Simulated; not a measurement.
# MgPt, a composed functional: a self-consistent calculation at fixed positions

Program: an electronic-structure code (development build), plane waves with its own PAW datasets. The cell is a known structure type with other elements put in, then strained and with its atoms displaced. It was generated, and needn't be a real material.

## Input

Lengths are in Å, energies in eV and positions fractional. Keys for the starting density, mixing and convergence are left out.

```yaml
crystal:
  lattice:
    - [3.200774, -0.020538, -0.02165]
    - [-0.020538, 3.206858, -0.01676]
    - [-0.02165, -0.01676, 3.213262]
  atoms:
    - { symbol: Mg, position: [0.919399, 0.076412, 0.057767] }
    - { symbol: Pt, position: [0.548292, 0.519402, 0.582899] }
kpoints:
  mp_grid: { grid: [4, 4, 4], shift: [0, 0, 0] }
magnetization:
  spin_polarized: false
scf:
  occupations: { method: fermi_dirac }
hamiltonian:
  pseudopotentials: { kind: paw }
  xc: { exchange: pbesol, correlation: pbesol, exx: { coeff: 0.145 } }
basis:
  ecutwfc: 420
```

## Result

The hybrid ran on the mesh above. Its free energy and density were then corrected to a 6×6×6 mesh, by adding the change that a PBEsol run showed between the two meshes.

- Free energy: -14321.2454 eV per cell, -7160.6227 eV per atom (its zero depends on the PAW datasets)
- Valence electrons: 28
- k-points at the start of the run: 36
- Spin: not polarised

Electrons near each atom are the smooth valence density's integral over a sphere (radii in Å: Mg 1.40, Pt 1.40). The spheres may overlap, only waves up to 11 Å⁻¹ are summed, and the values aren't ionic charges.

| Atom | Electrons |
|---|---|
| Mg 1 | 9.40 |
| Pt 2 | 17.01 |

Long-wave Fourier components of the smooth valence density, as its integral over the cell times exp(-iG·r), in electrons:

| h k l | d, Å | Re | Im |
|---|---|---|---|
| 0 0 1 | 3.213 | -3.17 | 3.17 |
| 0 1 0 | 3.207 | -4.99 | -2.02 |
| 1 0 0 | 3.200 | -4.62 | 7.10 |
| 1 0 -1 | 2.283 | 11.7 | 6.44 |
| 0 1 -1 | 2.282 | 13.3 | 2.31 |
| 1 -1 0 | 2.280 | 11.1 | 3.73 |
| 0 1 1 | 2.258 | 10.2 | -9.20 |
| 1 0 1 | 2.252 | 11.3 | -4.77 |
| 1 1 0 | 2.251 | 13.2 | -3.02 |
| 1 -1 -1 | 1.861 | -4.05 | 3.50 |
| 1 1 -1 | 1.858 | -0.46 | 1.55 |
| 1 -1 1 | 1.857 | 0.23 | 6.78 |
| 1 1 1 | 1.829 | 1.97 | 2.57 |
| 0 0 2 | 1.607 | 5.65 | -6.65 |

This state isn't known to be the ground state.
